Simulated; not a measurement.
# VK3O8C, r2SCAN: a self-consistent calculation at fixed positions

Program: an electronic-structure code (development build), plane waves with its own PAW datasets. The cell is strained, with displaced atoms. It was generated, and needn't be a real material.

## Input

Lengths are in Å, energies in eV and positions fractional. Keys for the starting density, mixing and convergence are left out.

```yaml
crystal:
  lattice:
    - [4.3488418, 4.59038569, 0.06287706]
    - [4.34832599, -4.58988637, 0.0041127]
    - [2.90415188, -0.02955944, -4.60307124]
  atoms:
    - { symbol: V, position: [0.41746254, 0.41615629, 0.7956706] }
    - { symbol: K, position: [0.00613058, 0.00321504, 0.71534951] }
    - { symbol: K, position: [0.7705837, 0.3368707, 0.15045491] }
    - { symbol: K, position: [0.33380884, 0.77495, 0.15760131] }
    - { symbol: O, position: [0.30873246, 0.30860136, 0.1390017] }
    - { symbol: O, position: [0.66499311, 0.66208336, 0.7302753] }
    - { symbol: O, position: [0.66080205, 0.66264692, 0.33580777] }
    - { symbol: O, position: [0.92422621, 0.92527885, 0.30350022] }
    - { symbol: O, position: [0.44286397, 0.16661589, 0.70150401] }
    - { symbol: O, position: [0.16492828, 0.44288832, 0.70515334] }
    - { symbol: O, position: [0.64526721, 0.23317959, 0.73254712] }
    - { symbol: O, position: [0.22997682, 0.64937218, 0.73704683] }
    - { symbol: C, position: [0.75331418, 0.75484396, 0.45183348] }
kpoints:
  mp_grid: { grid: [3, 3, 4], shift: [0.0, 0.0, 0.0] }
magnetization:
  spin_polarized: false
scf:
  occupations: { method: fermi_dirac }
  lower_state_search: "off"
hamiltonian:
  pseudopotentials: { kind: paw }
  xc: r2scan
basis:
  ecutwfc: 500
```

## Result

- Free energy: -12347.3757 eV per cell, -949.7981 eV per atom (its zero depends on the PAW datasets)
- Energy extrapolated to zero smearing: -12347.3757 eV per cell
- Valence electrons: 92
- k-points at the start of the run: 19
- Spin: not polarised

Electrons near each atom are the smooth valence density's integral over a sphere (radii in Å: V 1.40, K 1.40, O 0.95, C 1.06). The spheres may overlap, only waves up to 11 Å⁻¹ are summed, and the values aren't ionic charges.

| Atom | Electrons |
|---|---|
| V 1 | 14.74 |
| K 2 | 7.84 |
| K 3 | 7.87 |
| K 4 | 7.87 |
| O 5 | 5.78 |
| O 6 | 6.03 |
| O 7 | 6.05 |
| O 8 | 6.01 |
| O 9 | 5.82 |
| O 10 | 5.78 |
| O 11 | 5.79 |
| O 12 | 5.74 |
| C 13 | 6.22 |

Long-wave Fourier components of the smooth valence density, as the integral over the cell of the density times exp(-iG·r), in electrons:

| h k l | d, Å | Re | Im |
|---|---|---|---|
| 1 0 0 | 5.777 | -12.8 | -2.56 |
| 0 1 0 | 5.738 | -12.7 | -2.45 |
| 0 1 1 | 4.679 | 6.05 | -17.0 |
| 1 0 1 | 4.638 | 6.20 | -16.4 |
| 0 0 1 | 4.625 | 0.61 | 16.6 |
| 1 -1 0 | 4.590 | 18.1 | -0.69 |
| 1 1 1 | 4.142 | -12.5 | 2.01 |
| 1 1 0 | 3.696 | 11.7 | 11.7 |
| 1 -1 -1 | 3.279 | -7.18 | -4.32 |
| 1 -1 1 | 3.237 | -6.41 | 4.11 |
| 0 2 1 | 3.081 | 7.21 | 20.4 |
| 2 0 1 | 3.069 | 6.97 | 20.4 |
| 1 0 -1 | 3.058 | -13.5 | 0.14 |
| 0 1 -1 | 3.035 | -14.0 | 0.37 |

This state isn't known to be the ground state.
